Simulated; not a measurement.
# Mn2Si2, PBE: a self-consistent calculation at fixed positions

Program: an electronic-structure code (development build), plane waves with its own PAW datasets. The cell is a crystal's, with a point defect. It was generated, and needn't be a real material.

## Input

Lengths are in Å, energies in eV and positions fractional. Keys for the starting density, mixing and convergence are left out.

```yaml
crystal:
  lattice:
    - [0.013434, 3.949285, 0.005648]
    - [4.007181, 0.013434, -0.00102]
    - [2.011557, 1.974444, -4.884408]
  atoms:
    - { symbol: Mn, position: [0.794925, 0.26222, 0.502388] }
    - { symbol: Mn, position: [0.296842, 0.706389, 0.440137] }
    - { symbol: Si, position: [0.403568, 0.376777, 0.259807] }
    - { symbol: Si, position: [0.584388, 0.592075, 0.751528] }
kpoints:
  mp_grid: { grid: [5, 5, 4], shift: [0.0, 0.0, 0.0] }
magnetization:
  spin_polarized: false
scf:
  occupations: { method: fermi_dirac }
  lower_state_search: "off"
hamiltonian:
  pseudopotentials: { kind: paw }
  xc: pbe
basis:
  ecutwfc: 420
```

## Result

- Free energy: -9065.4762 eV per cell, -2266.3690 eV per atom (its zero depends on the PAW datasets)
- Energy extrapolated to zero smearing: -9065.3533 eV per cell
- Valence electrons: 38
- k-points at the start of the run: 51
- Spin: not polarised

Electrons near each atom are the smooth valence density's integral over a sphere (radii in Å: Mn 1.40, Si 1.40). The spheres may overlap, only waves up to 11 Å⁻¹ are summed, and the values aren't ionic charges.

| Atom | Electrons |
|---|---|
| Mn 1 | 14.80 |
| Mn 2 | 14.98 |
| Si 3 | 4.31 |
| Si 4 | 3.47 |

Long-wave Fourier components of the smooth valence density, as its integral over the cell times exp(-iG·r), in electrons:

| h k l | d, Å | Re | Im |
|---|---|---|---|
| 0 0 1 | 4.887 | -25.0 | -4.56 |
| 0 1 1 | 3.708 | 6.22 | 2.27 |
| 0 1 0 | 3.707 | -6.78 | -0.68 |
| 1 0 0 | 3.665 | -2.94 | -0.11 |
| 1 0 1 | 3.658 | -5.97 | 0.51 |
| 1 1 1 | 2.822 | -16.9 | 0.29 |
| 1 -1 0 | 2.803 | -16.3 | 7.33 |
| 0 1 2 | 2.529 | -7.82 | -4.35 |
| 0 1 -1 | 2.527 | 0.62 | 0.04 |
| 1 0 -1 | 2.517 | 4.09 | -1.57 |
| 1 0 2 | 2.510 | 7.90 | 0.50 |
| 1 1 0 | 2.446 | 17.7 | -3.27 |
| 0 0 2 | 2.443 | 14.7 | 6.00 |
| 1 1 2 | 2.442 | 14.5 | 2.52 |

This state isn't known to be the ground state.
